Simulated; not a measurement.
# Mn2S4K4Zn, r2SCAN: a self-consistent calculation at fixed positions

Program: an electronic-structure code (development build), plane waves with its own PAW datasets. The cell is a crystal's, with a point defect. It was generated, and needn't be a real material.

## Input

Lengths are in Å, energies in eV and positions fractional. Keys for the starting density, mixing and convergence are left out.

```yaml
crystal:
  lattice:
    - [-0.000357, 0.029603, 6.270851]
    - [7.020307, -0.031409, -0.0004]
    - [3.481705, 6.392945, -3.105357]
  atoms:
    - { symbol: Mn, position: [0.264574, 0.992424, 0.025869] }
    - { symbol: Mn, position: [0.713015, 0.011646, 0.961897] }
    - { symbol: S, position: [0.906965, 0.285331, 0.800268] }
    - { symbol: S, position: [0.095679, 0.734074, 0.178246] }
    - { symbol: S, position: [0.598117, 0.060547, 0.235528] }
    - { symbol: S, position: [0.364424, 0.938665, 0.77403] }
    - { symbol: K, position: [0.183693, 0.185312, 0.314898] }
    - { symbol: K, position: [0.887413, 0.773911, 0.682024] }
    - { symbol: K, position: [0.344021, 0.48456, 0.694457] }
    - { symbol: K, position: [0.61967, 0.498519, 0.294578] }
    - { symbol: Zn, position: [0.903652, 0.820136, 0.343006] }
kpoints:
  mp_grid: { grid: [3, 3, 3], shift: [0.0, 0.5, 0.0] }
magnetization:
  spin_polarized: false
scf:
  occupations: { method: fermi_dirac }
  lower_state_search: "off"
hamiltonian:
  pseudopotentials: { kind: paw }
  xc: r2scan
total_charge: 2
basis:
  ecutwfc: 500
```

## Result

- Free energy: -20942.7073 eV per cell, -1903.8825 eV per atom (its zero depends on the PAW datasets)
- Energy extrapolated to zero smearing: -20942.5437 eV per cell
- Valence electrons: 100
- k-points at the start of the run: 14
- Spin: not polarised

Electrons near each atom are the smooth valence density's integral over a sphere (radii in Å: Mn 1.40, S 1.32, K 1.40, Zn 1.40). The spheres may overlap, only waves up to 11 Å⁻¹ are summed, and the values aren't ionic charges.

| Atom | Electrons |
|---|---|
| Mn 1 | 14.39 |
| Mn 2 | 14.24 |
| S 3 | 5.19 |
| S 4 | 5.32 |
| S 5 | 5.37 |
| S 6 | 5.23 |
| K 7 | 7.83 |
| K 8 | 7.89 |
| K 9 | 7.81 |
| K 10 | 7.81 |
| Zn 11 | 11.51 |

Long-wave Fourier components of the smooth valence density, as its integral over the cell times exp(-iG·r), in electrons:

| h k l | d, Å | Re | Im |
|---|---|---|---|
| 0 0 1 | 6.423 | 14.8 | -7.88 |
| 0 1 0 | 6.184 | 28.5 | 9.25 |
| 0 1 1 | 6.137 | 28.9 | -10.0 |
| 1 0 0 | 5.656 | 4.51 | 1.85 |
| 1 0 -1 | 5.614 | -8.69 | 0.03 |
| 1 -1 -1 | 4.677 | -3.72 | 13.0 |
| 1 1 0 | 4.676 | -4.39 | 11.2 |
| 1 -1 0 | 3.804 | 9.89 | -9.54 |
| 1 1 1 | 3.783 | -1.86 | -5.82 |
| 1 1 -1 | 3.779 | 2.04 | -7.13 |
| 1 -1 -2 | 3.758 | -6.12 | -3.41 |
| 0 1 -1 | 3.670 | 21.6 | -0.33 |
| 0 1 2 | 3.641 | 26.0 | 4.56 |
| 1 0 1 | 3.552 | -5.82 | -5.66 |

This state isn't known to be the ground state.
